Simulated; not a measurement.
# Na2P4Sb2K4, a composed functional: a self-consistent calculation at fixed positions

Program: an electronic-structure code (development build), plane waves with its own PAW datasets. The cell is a known structure type with other elements put in, at an estimated volume. It was generated, and needn't be a real material.

## Input

Lengths are in Å, energies in eV and positions fractional. Keys for the starting density, mixing and convergence are left out.

```yaml
crystal:
  lattice:
    - [0.0, 0.0, 6.722498]
    - [6.710605, 0.0, 0.0]
    - [3.355303, 7.57593, -3.361249]
  atoms:
    - { symbol: Na, position: [0.25, 0.0, 0.0] }
    - { symbol: Na, position: [0.75, 0.0, 0.0] }
    - { symbol: P, position: [0.60102, 0.61508, 0.20204] }
    - { symbol: P, position: [0.39898, 0.38492, 0.79796] }
    - { symbol: P, position: [0.89898, 0.81712, 0.79796] }
    - { symbol: P, position: [0.10102, 0.18288, 0.20204] }
    - { symbol: Sb, position: [0.75, 0.5, 0.0] }
    - { symbol: Sb, position: [0.25, 0.5, 0.0] }
    - { symbol: K, position: [0.8239, 0.41513, 0.6478] }
    - { symbol: K, position: [0.1761, 0.58487, 0.3522] }
    - { symbol: K, position: [0.6761, 0.06293, 0.3522] }
    - { symbol: K, position: [0.3239, 0.93707, 0.6478] }
kpoints:
  mp_grid: { grid: [3, 3, 3], shift: [0.0, 0.0, 0.5] }
magnetization:
  spin_polarized: false
scf:
  occupations: { method: fermi_dirac, width: 0.0487 }
  lower_state_search: "off"
hamiltonian:
  pseudopotentials: { kind: paw }
  xc: { exchange: b88, correlation: pbe }
basis:
  ecutwfc: 420
```

## Result

- Free energy: -25193.8596 eV per cell, -2099.4883 eV per atom (its zero depends on the PAW datasets)
- Energy extrapolated to zero smearing: -25193.8530 eV per cell
- Valence electrons: 104
- k-points at the start of the run: 8
- Spin: not polarised

Electrons near each atom are the smooth valence density's integral over a sphere (radii in Å: Na 1.40, P 1.39, Sb 1.40, K 1.40). The spheres may overlap, only waves up to 11 Å⁻¹ are summed, and the values aren't ionic charges.

| Atom | Electrons |
|---|---|
| Na 1 | 8.32 |
| Na 2 | 8.32 |
| P 3 | 4.37 |
| P 4 | 4.37 |
| P 5 | 4.37 |
| P 6 | 4.37 |
| Sb 7 | 13.10 |
| Sb 8 | 13.10 |
| K 9 | 7.84 |
| K 10 | 7.84 |
| K 11 | 7.84 |
| K 12 | 7.84 |

Long-wave Fourier components of the smooth valence density, as its integral over the cell times exp(-iG·r), in electrons:

| h k l | d, Å | Re | Im |
|---|---|---|---|
| 0 0 1 | 7.576 | 30.1 | 0.00 |
| 0 1 0 | 6.136 | -11.3 | 0.00 |
| 0 1 1 | 6.136 | -11.3 | 0.00 |
| 0 1 2 | 4.035 | -7.55 | 0.00 |
| 0 1 -1 | 4.035 | -7.55 | 0.00 |
| 1 1 1 | 4.024 | 8.70 | 0.00 |
| 1 1 -1 | 4.024 | -8.70 | 0.00 |
| 1 -1 0 | 4.024 | -8.70 | 0.00 |
| 1 -1 -2 | 4.024 | 8.70 | 0.00 |
| 0 0 2 | 3.788 | 19.2 | 0.00 |
| 2 0 -1 | 3.361 | -1.97 | 0.00 |
| 0 2 1 | 3.355 | 2.90 | 0.00 |
| 2 0 0 | 3.072 | -41.7 | 0.00 |
| 2 0 -2 | 3.072 | -41.7 | 0.00 |

This state isn't known to be the ground state.
